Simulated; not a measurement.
# SiO3Ba, PBE: a self-consistent calculation at fixed positions

Program: an electronic-structure code (development build), plane waves with its own PAW datasets. The cell is a known structure type with other elements put in, then strained and with its atoms displaced. It was generated, and needn't be a real material.

## Input

Lengths are in Å, energies in eV and positions fractional. Keys for the starting density, mixing and convergence are left out.

```yaml
crystal:
  lattice:
    - [4.009489, -0.015756, 0.148138]
    - [-0.015756, 4.103756, 0.15928]
    - [0.148138, 0.15928, 3.780728]
  atoms:
    - { symbol: Si, position: [0.514133, 0.486522, 0.470247] }
    - { symbol: O, position: [0.474591, 0.473526, 0.971211] }
    - { symbol: O, position: [0.023118, 0.482055, 0.528717] }
    - { symbol: O, position: [0.499845, 0.020328, 0.47253] }
    - { symbol: Ba, position: [0.025966, 0.994404, 0.982333] }
kpoints:
  mp_grid: { grid: [5, 5, 5], shift: [0.0, 0.0, 0.0] }
magnetization:
  spin_polarized: false
scf:
  occupations: { method: fermi_dirac }
  lower_state_search: "off"
hamiltonian:
  pseudopotentials: { kind: paw }
  xc: pbe
basis:
  ecutwfc: 420
```

## Result

- Free energy: -8291.5345 eV per cell, -1658.3069 eV per atom (its zero depends on the PAW datasets)
- Energy extrapolated to zero smearing: -8291.5331 eV per cell
- Valence electrons: 32
- k-points at the start of the run: 63
- Spin: not polarised

Electrons near each atom are the smooth valence density's integral over a sphere (radii in Å: Si 1.40, O 0.95, Ba 1.40). The spheres may overlap, only waves up to 11 Å⁻¹ are summed, and the values aren't ionic charges.

| Atom | Electrons |
|---|---|
| Si 1 | 4.03 |
| O 2 | 5.72 |
| O 3 | 5.67 |
| O 4 | 5.68 |
| Ba 5 | 7.50 |

Long-wave Fourier components of the smooth valence density, as the integral over the cell of the density times exp(-iG·r), in electrons:

| h k l | d, Å | Re | Im |
|---|---|---|---|
| 0 1 0 | 4.093 | -1.36 | -2.09 |
| 1 0 0 | 4.000 | -1.53 | -2.30 |
| 0 0 1 | 3.764 | -1.51 | 1.23 |
| 0 1 1 | 2.890 | -0.31 | -1.31 |
| 1 -1 0 | 2.879 | -0.41 | -0.25 |
| 1 0 1 | 2.852 | -0.14 | 0.60 |
| 1 1 0 | 2.843 | -0.79 | 1.73 |
| 0 1 -1 | 2.665 | -0.91 | 2.26 |
| 1 0 -1 | 2.642 | -1.12 | -1.60 |
| 1 1 1 | 2.400 | 12.5 | 1.10 |
| 1 -1 -1 | 2.289 | 12.1 | -1.52 |
| 1 -1 1 | 2.284 | 11.6 | 0.02 |
| 1 1 -1 | 2.156 | 11.0 | -0.30 |
| 0 2 0 | 2.047 | 10.1 | 1.01 |

This state isn't known to be the ground state.
